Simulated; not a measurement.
# CaP2Ni2, PBE: a self-consistent calculation at fixed positions

Program: an electronic-structure code (development build), plane waves with its own PAW datasets. The cell is a known structure type with other elements put in, at an estimated volume. It was generated, and needn't be a real material.

## Input

Lengths are in Å, energies in eV and positions fractional. Keys for the starting density, mixing and convergence are left out.

```yaml
crystal:
  lattice:
    - [0.0, 3.949119, 0.0]
    - [3.949119, 0.0, 0.0]
    - [1.974559, 1.974559, -4.803372]
  atoms:
    - { symbol: Ca, position: [0.0, 0.0, 0.0] }
    - { symbol: P, position: [0.375, 0.375, 0.25] }
    - { symbol: P, position: [0.625, 0.625, 0.75] }
    - { symbol: Ni, position: [0.75, 0.25, 0.5] }
    - { symbol: Ni, position: [0.25, 0.75, 0.5] }
kpoints:
  mp_grid: { grid: [5, 5, 4], shift: [0.5, 0.5, 0.5] }
magnetization:
  spin_polarized: false
scf:
  occupations: { method: cold, width: 0.2561 }
  lower_state_search: "off"
hamiltonian:
  pseudopotentials: { kind: paw }
  xc: pbe
basis:
  ecutwfc: 420
```

## Result

- Free energy: -15011.9449 eV per cell, -3002.3890 eV per atom (its zero depends on the PAW datasets)
- Energy extrapolated to zero smearing: -15011.9577 eV per cell
- Valence electrons: 56
- k-points at the start of the run: 30
- Spin: not polarised

Electrons near each atom are the smooth valence density's integral over a sphere (radii in Å: Ca 1.40, P 1.39, Ni 1.38). The spheres may overlap, only waves up to 11 Å⁻¹ are summed, and the values aren't ionic charges.

| Atom | Electrons |
|---|---|
| Ca 1 | 8.58 |
| P 2 | 4.83 |
| P 3 | 4.83 |
| Ni 4 | 17.94 |
| Ni 5 | 17.94 |

Long-wave Fourier components of the smooth valence density, as its integral over the cell times exp(-iG·r), in electrons:

| h k l | d, Å | Re | Im |
|---|---|---|---|
| 0 0 1 | 4.803 | -24.3 | 0.00 |
| 0 1 0 | 3.652 | 3.01 | 0.00 |
| 1 0 0 | 3.652 | 3.01 | 0.00 |
| 0 1 1 | 3.652 | 3.01 | 0.00 |
| 1 0 1 | 3.652 | 3.01 | 0.00 |
| 1 1 1 | 2.792 | -18.1 | 0.00 |
| 1 -1 0 | 2.792 | -18.1 | 0.00 |
| 0 1 2 | 2.487 | 6.18 | 0.00 |
| 0 1 -1 | 2.487 | 6.17 | 0.00 |
| 1 0 2 | 2.487 | 6.18 | 0.00 |
| 1 0 -1 | 2.487 | 6.17 | 0.00 |
| 1 1 0 | 2.414 | 28.6 | 0.00 |
| 1 1 2 | 2.414 | 28.6 | 0.00 |
| 1 -1 1 | 2.414 | 28.6 | 0.00 |

This state isn't known to be the ground state.
